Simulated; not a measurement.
# Ti4Y6Ga6, r2SCAN: a self-consistent calculation at fixed positions

Program: an electronic-structure code (development build), plane waves with its own PAW datasets. The cell is a known structure type with other elements put in, then strained and with its atoms displaced. It was generated, and needn't be a real material.

## Input

Lengths are in Å, energies in eV and positions fractional. Keys for the starting density, mixing and convergence are left out.

```yaml
crystal:
  lattice:
    - [8.375674, -0.102168, -0.013294]
    - [-4.276317, 7.416603, -0.018418]
    - [-0.009246, -0.020129, 5.8856]
  atoms:
    - { symbol: Ti, position: [0.324398, 0.660205, 0.993761] }
    - { symbol: Ti, position: [0.673263, 0.348726, 0.515088] }
    - { symbol: Ti, position: [0.664594, 0.335305, 0.994557] }
    - { symbol: Ti, position: [0.328532, 0.669555, 0.501797] }
    - { symbol: "Y", position: [0.23606, 0.995677, 0.249556] }
    - { symbol: "Y", position: [0.246458, 0.24067, 0.744076] }
    - { symbol: "Y", position: [0.006787, 0.250315, 0.255796] }
    - { symbol: "Y", position: [0.762552, 0.000322, 0.738162] }
    - { symbol: "Y", position: [0.757575, 0.753892, 0.246928] }
    - { symbol: "Y", position: [0.008706, 0.761361, 0.742095] }
    - { symbol: Ga, position: [0.603352, 0.996366, 0.25492] }
    - { symbol: Ga, position: [0.609284, 0.61141, 0.753612] }
    - { symbol: Ga, position: [0.99908, 0.611857, 0.246604] }
    - { symbol: Ga, position: [0.391575, 6.9e-05, 0.748705] }
    - { symbol: Ga, position: [0.395562, 0.400288, 0.242706] }
    - { symbol: Ga, position: [0.998062, 0.391935, 0.75734] }
kpoints:
  mp_grid: { grid: [3, 3, 3], shift: [0.0, 0.5, 0.5] }
magnetization:
  spin_polarized: false
scf:
  occupations: { method: cold, width: 0.064 }
  lower_state_search: "off"
hamiltonian:
  pseudopotentials: { kind: paw }
  xc: r2scan
basis:
  ecutwfc: 500
```

## Result

- Free energy: -55923.8325 eV per cell, -3495.2395 eV per atom (its zero depends on the PAW datasets)
- Energy extrapolated to zero smearing: -55923.8304 eV per cell
- Valence electrons: 192
- k-points at the start of the run: 14
- Spin: not polarised

Electrons near each atom are the smooth valence density's integral over a sphere (radii in Å: Ti 1.40, Y 1.40, Ga 1.40). The spheres may overlap, only waves up to 11 Å⁻¹ are summed, and the values aren't ionic charges.

| Atom | Electrons |
|---|---|
| Ti 1 | 10.53 |
| Ti 2 | 10.53 |
| Ti 3 | 10.52 |
| Ti 4 | 10.53 |
| Y 5 | 8.86 |
| Y 6 | 8.86 |
| Y 7 | 8.85 |
| Y 8 | 8.83 |
| Y 9 | 8.86 |
| Y 10 | 8.89 |
| Ga 11 | 12.07 |
| Ga 12 | 12.12 |
| Ga 13 | 12.16 |
| Ga 14 | 12.14 |
| Ga 15 | 12.12 |
| Ga 16 | 12.13 |

Long-wave Fourier components of the smooth valence density, as its integral over the cell times exp(-iG·r), in electrons:

| h k l | d, Å | Re | Im |
|---|---|---|---|
| 0 1 0 | 7.364 | -16.1 | 1.96 |
| 1 -1 0 | 7.356 | -14.2 | -1.34 |
| 1 0 0 | 7.205 | -13.3 | -1.03 |
| 0 0 1 | 5.886 | -0.37 | 1.83 |
| 0 1 -1 | 4.613 | -3.62 | -0.94 |
| 1 -1 1 | 4.597 | 1.16 | -1.29 |
| 1 -1 -1 | 4.594 | -0.52 | 0.89 |
| 0 1 1 | 4.582 | -0.45 | -0.53 |
| 1 0 -1 | 4.572 | 0.21 | -0.08 |
| 1 0 1 | 4.544 | -1.11 | -1.40 |
| 1 -2 0 | 4.280 | -6.23 | 0.97 |
| 1 1 0 | 4.191 | -4.66 | -1.01 |
| 2 -1 0 | 4.187 | -5.64 | 1.35 |
| 0 2 0 | 3.682 | 1.39 | 1.48 |

This state isn't known to be the ground state.
